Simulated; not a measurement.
# FeSi, PBE: a self-consistent calculation at fixed positions

Program: an electronic-structure code (development build), plane waves with its own PAW datasets. The cell is a crystal's, with a point defect. It was generated, and needn't be a real material.

## Input

Lengths are in Å, energies in eV and positions fractional. Keys for the starting density, mixing and convergence are left out.

```yaml
crystal:
  lattice:
    - [2.983003, -0.028807, -0.002001]
    - [-0.028807, 2.951618, -0.021991]
    - [-0.002309, -0.025371, 3.542704]
  atoms:
    - { symbol: Fe, position: [0.949228, 0.966896, 0.008813] }
    - { symbol: Si, position: [0.517574, 0.532028, 0.549393] }
kpoints:
  mp_grid: { grid: [6, 6, 5], shift: [0.5, 0.5, 0.5] }
magnetization:
  spin_polarized: false
scf:
  occupations: { method: fermi_dirac }
  lower_state_search: "off"
hamiltonian:
  pseudopotentials: { kind: paw }
  xc: pbe
basis:
  ecutwfc: 420
```

## Result

- Free energy: -5115.4774 eV per cell, -2557.7387 eV per atom (its zero depends on the PAW datasets)
- Energy extrapolated to zero smearing: -5115.4288 eV per cell
- Valence electrons: 20
- k-points at the start of the run: 90
- Spin: not polarised

Electrons near each atom are the smooth valence density's integral over a sphere (radii in Å: Fe 1.40, Si 1.40). The spheres may overlap, only waves up to 11 Å⁻¹ are summed, and the values aren't ionic charges.

| Atom | Electrons |
|---|---|
| Fe 1 | 15.47 |
| Si 2 | 3.13 |

Long-wave Fourier components of the smooth valence density, as its integral over the cell times exp(-iG·r), in electrons:

| h k l | d, Å | Re | Im |
|---|---|---|---|
| 0 0 1 | 3.542 | 11.0 | -0.18 |
| 1 0 0 | 2.983 | 9.81 | 3.74 |
| 0 1 0 | 2.951 | 10.1 | 2.59 |
| 0 1 -1 | 2.284 | 9.36 | 2.47 |
| 1 0 -1 | 2.283 | 9.02 | 3.49 |
| 1 0 1 | 2.280 | 9.27 | 2.37 |
| 0 1 1 | 2.251 | 9.35 | 1.33 |
| 1 -1 0 | 2.118 | 8.91 | 0.99 |
| 1 1 0 | 2.078 | 7.54 | 4.35 |
| 1 -1 1 | 1.826 | 7.73 | 0.41 |
| 1 -1 -1 | 1.811 | 7.58 | 1.30 |
| 1 1 -1 | 1.801 | 6.41 | 4.17 |
| 1 1 1 | 1.783 | 6.75 | 3.31 |
| 0 0 2 | 1.771 | 7.17 | -0.74 |

This state isn't known to be the ground state.
